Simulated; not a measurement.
# Br6La2, r2SCAN: a self-consistent calculation at fixed positions

Program: an electronic-structure code (development build), plane waves with its own PAW datasets. The cell is strained, with displaced atoms. It was generated, and needn't be a real material.

## Input

Lengths are in Å, energies in eV and positions fractional. Keys for the starting density, mixing and convergence are left out.

```yaml
crystal:
  lattice:
    - [7.978396, 0.156654, -0.127154]
    - [-3.853532, 6.681144, 0.111722]
    - [-0.07203, 0.031492, 4.37442]
  atoms:
    - { symbol: Br, position: [0.378024, 0.305148, 0.248539] }
    - { symbol: Br, position: [0.093994, 0.380462, 0.745122] }
    - { symbol: Br, position: [0.70947, 0.085751, 0.234628] }
    - { symbol: Br, position: [0.621797, 0.697689, 0.744222] }
    - { symbol: Br, position: [0.907562, 0.602429, 0.243954] }
    - { symbol: Br, position: [0.295532, 0.909932, 0.75277] }
    - { symbol: La, position: [0.327948, 0.664115, 0.242239] }
    - { symbol: La, position: [0.666482, 0.331754, 0.751501] }
kpoints:
  mp_grid: { grid: [3, 3, 4], shift: [0.0, 0.0, 0.5] }
magnetization:
  spin_polarized: false
scf:
  occupations: { method: cold, width: 0.0287 }
  lower_state_search: "off"
hamiltonian:
  pseudopotentials: { kind: paw }
  xc: r2scan
basis:
  ecutwfc: 500
```

## Result

- Free energy: -29304.5380 eV per cell, -3663.0673 eV per atom (its zero depends on the PAW datasets)
- Energy extrapolated to zero smearing: -29304.5380 eV per cell
- Valence electrons: 64
- k-points at the start of the run: 18
- Spin: not polarised

Electrons near each atom are the smooth valence density's integral over a sphere (radii in Å: Br 1.40, La 1.40). The spheres may overlap, only waves up to 11 Å⁻¹ are summed, and the values aren't ionic charges.

| Atom | Electrons |
|---|---|
| Br 1 | 6.18 |
| Br 2 | 6.17 |
| Br 3 | 6.17 |
| Br 4 | 6.17 |
| Br 5 | 6.19 |
| Br 6 | 6.18 |
| La 7 | 8.09 |
| La 8 | 8.09 |

Long-wave Fourier components of the smooth valence density, as its integral over the cell times exp(-iG·r), in electrons:

| h k l | d, Å | Re | Im |
|---|---|---|---|
| 1 0 0 | 6.988 | -10.2 | -0.14 |
| 0 1 0 | 6.755 | -11.5 | -0.43 |
| 1 -1 0 | 6.747 | -10.1 | 0.53 |
| 0 0 1 | 4.372 | 0.82 | 0.03 |
| 1 1 0 | 3.990 | 1.97 | -0.03 |
| 2 -1 0 | 3.985 | 2.04 | 0.19 |
| 1 -2 0 | 3.855 | 0.93 | 0.61 |
| 1 0 -1 | 3.742 | 2.60 | 0.46 |
| 1 -1 -1 | 3.730 | -3.97 | -0.23 |
| 0 1 1 | 3.696 | 2.82 | 0.43 |
| 1 0 1 | 3.672 | -2.85 | -0.16 |
| 0 1 -1 | 3.645 | -2.28 | -0.38 |
| 1 -1 1 | 3.611 | 2.57 | 0.33 |
| 2 0 0 | 3.494 | -8.26 | -0.02 |

This state isn't known to be the ground state.
